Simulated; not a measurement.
# VPt3, PBEsol: a self-consistent calculation at fixed positions

Program: an electronic-structure code (development build), plane waves with its own PAW datasets. The cell is strained, with displaced atoms. It was generated, and needn't be a real material.

## Input

Lengths are in Å, energies in eV and positions fractional. Keys for the starting density, mixing and convergence are left out.

```yaml
crystal:
  lattice:
    - [3.681592, 0.055346, 0.015167]
    - [0.055346, 3.976826, 0.044125]
    - [0.015167, 0.044125, 3.747446]
  atoms:
    - { symbol: V, position: [0.002037, 0.008737, 0.010026] }
    - { symbol: Pt, position: [0.005574, 0.535711, 0.539497] }
    - { symbol: Pt, position: [0.4944, 0.033253, 0.500275] }
    - { symbol: Pt, position: [0.469266, 0.536713, 0.993203] }
kpoints:
  mp_grid: { grid: [5, 5, 5], shift: [0.0, 0.5, 0.5] }
magnetization:
  spin_polarized: false
scf:
  occupations: { method: fermi_dirac }
  lower_state_search: "off"
hamiltonian:
  pseudopotentials: { kind: paw }
  xc: pbesol
basis:
  ecutwfc: 420
```

## Result

- Free energy: -40037.7573 eV per cell, -10009.4393 eV per atom (its zero depends on the PAW datasets)
- Energy extrapolated to zero smearing: -40037.6618 eV per cell
- Valence electrons: 67
- k-points at the start of the run: 63
- Spin: not polarised

Electrons near each atom are the smooth valence density's integral over a sphere (radii in Å: V 1.40, Pt 1.40). The spheres may overlap, only waves up to 11 Å⁻¹ are summed, and the values aren't ionic charges.

| Atom | Electrons |
|---|---|
| V 1 | 12.55 |
| Pt 2 | 17.46 |
| Pt 3 | 17.35 |
| Pt 4 | 17.45 |

Long-wave Fourier components of the smooth valence density, as its integral over the cell times exp(-iG·r), in electrons:

| h k l | d, Å | Re | Im |
|---|---|---|---|
| 0 1 0 | 3.975 | -3.08 | 2.73 |
| 0 0 1 | 3.747 | -2.92 | 3.13 |
| 1 0 0 | 3.680 | -2.99 | -3.47 |
| 0 1 1 | 2.758 | -2.93 | -1.50 |
| 1 1 0 | 2.740 | -1.69 | 3.36 |
| 0 1 -1 | 2.696 | -1.52 | 4.94 |
| 1 -1 0 | 2.663 | -2.44 | 0.12 |
| 1 0 1 | 2.636 | -1.38 | 0.18 |
| 1 0 -1 | 2.615 | -1.64 | -2.71 |
| 1 1 1 | 2.235 | 28.0 | -5.81 |
| 1 1 -1 | 2.190 | 28.2 | -1.96 |
| 1 -1 -1 | 2.180 | 26.7 | 8.25 |
| 1 -1 1 | 2.160 | 26.8 | 4.42 |
| 0 2 0 | 1.987 | 22.6 | -8.67 |

This state isn't known to be the ground state.
